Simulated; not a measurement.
# N4Ir4Ca2, PBE: a self-consistent calculation at fixed positions

Program: an electronic-structure code (development build), plane waves with its own PAW datasets. The cell is a known structure type with other elements put in, then strained and with its atoms displaced. It was generated, and needn't be a real material.

## Input

Lengths are in Å, energies in eV and positions fractional. Keys for the starting density, mixing and convergence are left out.

```yaml
crystal:
  lattice:
    - [0.004854, 4.765777, 3.017269]
    - [-0.009359, -4.764368, 3.015049]
    - [5.526068, 0.00753, -3.02027]
  atoms:
    - { symbol: "N", position: [0.320076, 0.662229, 0.989058] }
    - { symbol: "N", position: [0.650692, 0.303656, 0.984859] }
    - { symbol: "N", position: [0.422441, 0.577946, 0.500857] }
    - { symbol: "N", position: [0.020253, 0.928767, 0.469473] }
    - { symbol: Ir, position: [0.34784, 0.318072, 0.727948] }
    - { symbol: Ir, position: [0.610644, 0.616038, 0.248195] }
    - { symbol: Ir, position: [0.387743, 0.888286, 0.771616] }
    - { symbol: Ir, position: [0.098637, 0.617539, 0.227326] }
    - { symbol: Ca, position: [0.99036, 0.003726, 0.984519] }
    - { symbol: Ca, position: [0.750297, 0.263611, 0.493498] }
kpoints:
  mp_grid: { grid: [4, 4, 3], shift: [0.0, 0.5, 0.5] }
magnetization:
  spin_polarized: false
scf:
  occupations: { method: fermi_dirac }
  lower_state_search: "off"
hamiltonian:
  pseudopotentials: { kind: paw }
  xc: pbe
basis:
  ecutwfc: 420
```

## Result

- Free energy: -52905.0596 eV per cell, -5290.5060 eV per atom (its zero depends on the PAW datasets)
- Energy extrapolated to zero smearing: -52904.9072 eV per cell
- Valence electrons: 108
- k-points at the start of the run: 24
- Spin: not polarised

Electrons near each atom are the smooth valence density's integral over a sphere (radii in Å: N 1.02, Ir 1.40, Ca 1.40). The spheres may overlap, only waves up to 11 Å⁻¹ are summed, and the values aren't ionic charges.

| Atom | Electrons |
|---|---|
| N 1 | 4.71 |
| N 2 | 4.85 |
| N 3 | 4.64 |
| N 4 | 4.78 |
| Ir 5 | 16.14 |
| Ir 6 | 16.14 |
| Ir 7 | 16.14 |
| Ir 8 | 15.91 |
| Ca 9 | 8.43 |
| Ca 10 | 8.41 |

Long-wave Fourier components of the smooth valence density, as its integral over the cell times exp(-iG·r), in electrons:

| h k l | d, Å | Re | Im |
|---|---|---|---|
| 0 0 1 | 5.524 | 2.15 | 0.23 |
| 1 -1 0 | 4.765 | 1.03 | -2.42 |
| 0 1 -1 | 4.632 | -16.4 | -16.8 |
| 1 0 0 | 4.630 | -13.6 | -13.9 |
| 1 0 -1 | 4.628 | -16.4 | 13.2 |
| 0 1 0 | 4.622 | -11.8 | 10.2 |
| 1 -1 1 | 3.613 | -0.59 | -0.24 |
| 1 -1 -1 | 3.603 | -2.20 | 0.59 |
| 1 1 -1 | 3.016 | -0.89 | 5.44 |
| 0 1 -2 | 2.989 | 15.1 | -20.6 |
| 1 0 1 | 2.986 | 17.9 | -18.0 |
| 1 0 -2 | 2.985 | 17.3 | 17.5 |
| 0 1 1 | 2.981 | 19.6 | 23.2 |
| 0 0 2 | 2.762 | -13.0 | 0.80 |

This state isn't known to be the ground state.
